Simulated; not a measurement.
# Se4Ir2Ru, PBE: a self-consistent calculation at fixed positions

Program: an electronic-structure code (development build), plane waves with its own PAW datasets. The cell is a slab in vacuum. It was generated, and needn't be a real material.

## Input

Lengths are in Å, energies in eV and positions fractional. Keys for the starting density, mixing and convergence are left out.

```yaml
crystal:
  lattice:
    - [6.458601, 0.0, 0.0]
    - [2.909616, 5.62103, 0.0]
    - [0.0, 0.0, 11.151907]
  atoms:
    - { symbol: Se, position: [0.072199, 0.624059, 0.249724] }
    - { symbol: Se, position: [0.649846, 0.507278, 0.174357] }
    - { symbol: Se, position: [0.216356, 0.038236, 0.100417] }
    - { symbol: Se, position: [0.72579, 0.98315, 0.019457] }
    - { symbol: Ir, position: [0.391228, 0.323152, 0.129529] }
    - { symbol: Ir, position: [0.342082, 0.810652, 0.298763] }
    - { symbol: Ru, position: [0.869053, 0.065964, 0.216438] }
kpoints:
  mp_grid: { grid: [3, 3, 1], shift: [0.5, 0.0, 0.0] }
magnetization:
  spin_polarized: false
scf:
  occupations: { method: fermi_dirac }
  lower_state_search: "off"
hamiltonian:
  pseudopotentials: { kind: paw }
  xc: pbe
basis:
  ecutwfc: 420
```

## Result

- Free energy: -51621.2070 eV per cell, -7374.4581 eV per atom (its zero depends on the PAW datasets)
- Energy extrapolated to zero smearing: -51621.0735 eV per cell
- Valence electrons: 114
- k-points at the start of the run: 5
- Spin: not polarised

Electrons near each atom are the smooth valence density's integral over a sphere (radii in Å: Se 1.40, Ir 1.40, Ru 1.40). The spheres may overlap, only waves up to 11 Å⁻¹ are summed, and the values aren't ionic charges.

| Atom | Electrons |
|---|---|
| Se 1 | 15.01 |
| Se 2 | 15.07 |
| Se 3 | 14.92 |
| Se 4 | 14.84 |
| Ir 5 | 15.84 |
| Ir 6 | 15.74 |
| Ru 7 | 15.01 |

Long-wave Fourier components of the smooth valence density, as its integral over the cell times exp(-iG·r), in electrons:

| h k l | d, Å | Re | Im |
|---|---|---|---|
| 0 0 1 | 11.152 | 44.5 | -82.6 |
| 1 0 0 | 5.736 | -4.64 | -5.84 |
| 0 1 0 | 5.621 | 14.9 | 3.59 |
| 0 0 2 | 5.576 | -29.3 | -40.0 |
| 1 1 0 | 5.461 | 16.5 | 8.77 |
| 1 0 1 | 5.101 | -17.2 | 6.99 |
| 1 0 -1 | 5.101 | 3.77 | 7.50 |
| 0 1 1 | 5.019 | 21.1 | -14.1 |
| 0 1 -1 | 5.019 | 8.26 | -14.5 |
| 1 1 1 | 4.905 | -1.74 | -7.86 |
| 1 1 -1 | 4.905 | -2.62 | 29.0 |
| 1 0 2 | 3.998 | -7.96 | 15.5 |
| 1 0 -2 | 3.998 | -10.6 | 2.74 |
| 0 1 2 | 3.959 | -2.74 | -14.1 |

This state isn't known to be the ground state.
